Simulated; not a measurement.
# BaPtGe3, PBE: a self-consistent calculation at fixed positions

Program: an electronic-structure code (development build), plane waves with its own PAW datasets. The cell is strained, with displaced atoms. It was generated, and needn't be a real material.

## Input

Lengths are in Å, energies in eV and positions fractional. Keys for the starting density, mixing and convergence are left out.

```yaml
crystal:
  lattice:
    - [0.029747, 4.569071, -0.025084]
    - [4.524137, 0.029747, 0.070438]
    - [2.197962, 2.327535, -4.977281]
  atoms:
    - { symbol: Ba, position: [0.995333, 0.996558, 0.9819] }
    - { symbol: Pt, position: [0.65597, 0.645674, 0.710131] }
    - { symbol: Ge, position: [0.39152, 0.394636, 0.196287] }
    - { symbol: Ge, position: [0.756478, 0.256083, 0.47586] }
    - { symbol: Ge, position: [0.239995, 0.815318, 0.471202] }
kpoints:
  mp_grid: { grid: [4, 4, 4], shift: [0.5, 0.0, 0.5] }
magnetization:
  spin_polarized: false
scf:
  occupations: { method: fermi_dirac }
  lower_state_search: "off"
hamiltonian:
  pseudopotentials: { kind: paw }
  xc: pbe
basis:
  ecutwfc: 420
```

## Result

- Free energy: -31360.3155 eV per cell, -6272.0631 eV per atom (its zero depends on the PAW datasets)
- Energy extrapolated to zero smearing: -31360.2844 eV per cell
- Valence electrons: 70
- k-points at the start of the run: 32
- Spin: not polarised

Electrons near each atom are the smooth valence density's integral over a sphere (radii in Å: Ba 1.40, Pt 1.40, Ge 1.40). The spheres may overlap, only waves up to 11 Å⁻¹ are summed, and the values aren't ionic charges.

| Atom | Electrons |
|---|---|
| Ba 1 | 7.43 |
| Pt 2 | 17.16 |
| Ge 3 | 13.14 |
| Ge 4 | 13.03 |
| Ge 5 | 13.06 |

Long-wave Fourier components of the smooth valence density, as its integral over the cell times exp(-iG·r), in electrons:

| h k l | d, Å | Re | Im |
|---|---|---|---|
| 0 0 1 | 4.998 | -16.8 | -0.11 |
| 1 0 1 | 4.173 | -14.8 | -3.81 |
| 0 1 0 | 4.170 | -7.75 | 3.15 |
| 1 0 0 | 4.137 | -9.77 | 4.47 |
| 0 1 1 | 4.072 | -16.3 | -3.69 |
| 1 1 1 | 3.236 | 5.41 | 1.82 |
| 1 -1 0 | 3.193 | 6.30 | -5.07 |
| 1 1 0 | 2.734 | 19.4 | -4.14 |
| 1 -1 1 | 2.728 | 20.4 | 8.36 |
| 0 1 -1 | 2.724 | 11.4 | -3.66 |
| 1 0 2 | 2.707 | 14.6 | 5.55 |
| 1 1 2 | 2.698 | 22.7 | 4.28 |
| 1 0 -1 | 2.678 | 14.2 | -5.40 |
| 1 -1 -1 | 2.654 | 19.8 | 0.39 |

This state isn't known to be the ground state.
